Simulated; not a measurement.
# TbTl, a composed functional: a self-consistent calculation at fixed positions

Program: an electronic-structure code (development build), plane waves with its own PAW datasets. The cell is a known structure type with other elements put in, at an estimated volume. It was generated, and needn't be a real material.

## Input

Lengths are in Å, energies in eV and positions fractional. Keys for the starting density, mixing and convergence are left out.

```yaml
crystal:
  lattice:
    - [0.0, 3.16334, 3.16334]
    - [3.16334, 0.0, 3.16334]
    - [3.16334, 3.16334, 0.0]
  atoms:
    - { symbol: Tb, position: [0.0, 0.0, 0.0] }
    - { symbol: Tl, position: [0.5, 0.5, 0.5] }
kpoints:
  mp_grid: { grid: [3, 3, 3], shift: [0, 0, 0] }
magnetization:
  spin_polarized: false
scf:
  occupations: { method: fermi_dirac }
hamiltonian:
  pseudopotentials: { kind: paw }
  xc:
    exchange: pbe
    correlation: pbe
    exx: { coeff: 0.268, omega: 0.213 }
basis:
  ecutwfc: 420
```

## Result

The hybrid ran on the mesh above. Its free energy and density were then corrected to a 5×5×5 mesh, by adding the change that a PBE run showed between the two meshes.

- Free energy: -21386.4851 eV per cell, -10693.2426 eV per atom (its zero depends on the PAW datasets)
- Valence electrons: 32
- Spin: not polarised

Electrons near each atom are the smooth valence density's integral over a sphere (radii in Å: Tb 1.40, Tl 1.40). The spheres may overlap, only waves up to 11 Å⁻¹ are summed, and the values aren't ionic charges.

| Atom | Electrons |
|---|---|
| Tb 1 | 16.60 |
| Tl 2 | 11.45 |

Long-wave Fourier components of the smooth valence density, as its integral over the cell times exp(-iG·r), in electrons:

| h k l | d, Å | Re | Im |
|---|---|---|---|
| 0 0 1 | 3.653 | 4.71 | 0.00 |
| 0 1 0 | 3.653 | 4.75 | 0.00 |
| 1 0 0 | 3.653 | 4.71 | 0.00 |
| 1 1 1 | 3.653 | 4.71 | 0.00 |
| 0 1 1 | 3.163 | 19.1 | 0.00 |
| 1 0 1 | 3.163 | 19.1 | 0.00 |
| 1 1 0 | 3.163 | 19.1 | 0.00 |
| 1 2 1 | 2.237 | 13.4 | 0.00 |
| 2 1 1 | 2.237 | 13.4 | 0.00 |
| 0 1 -1 | 2.237 | 13.4 | 0.00 |
| 1 0 -1 | 2.237 | 13.4 | 0.00 |
| 1 1 2 | 2.237 | 13.4 | 0.00 |
| 1 -1 0 | 2.237 | 13.4 | 0.00 |
| 1 1 -1 | 1.908 | 3.77 | 0.00 |

A later search on this cell and these settings reached a lower state, so the state above isn't the ground state.
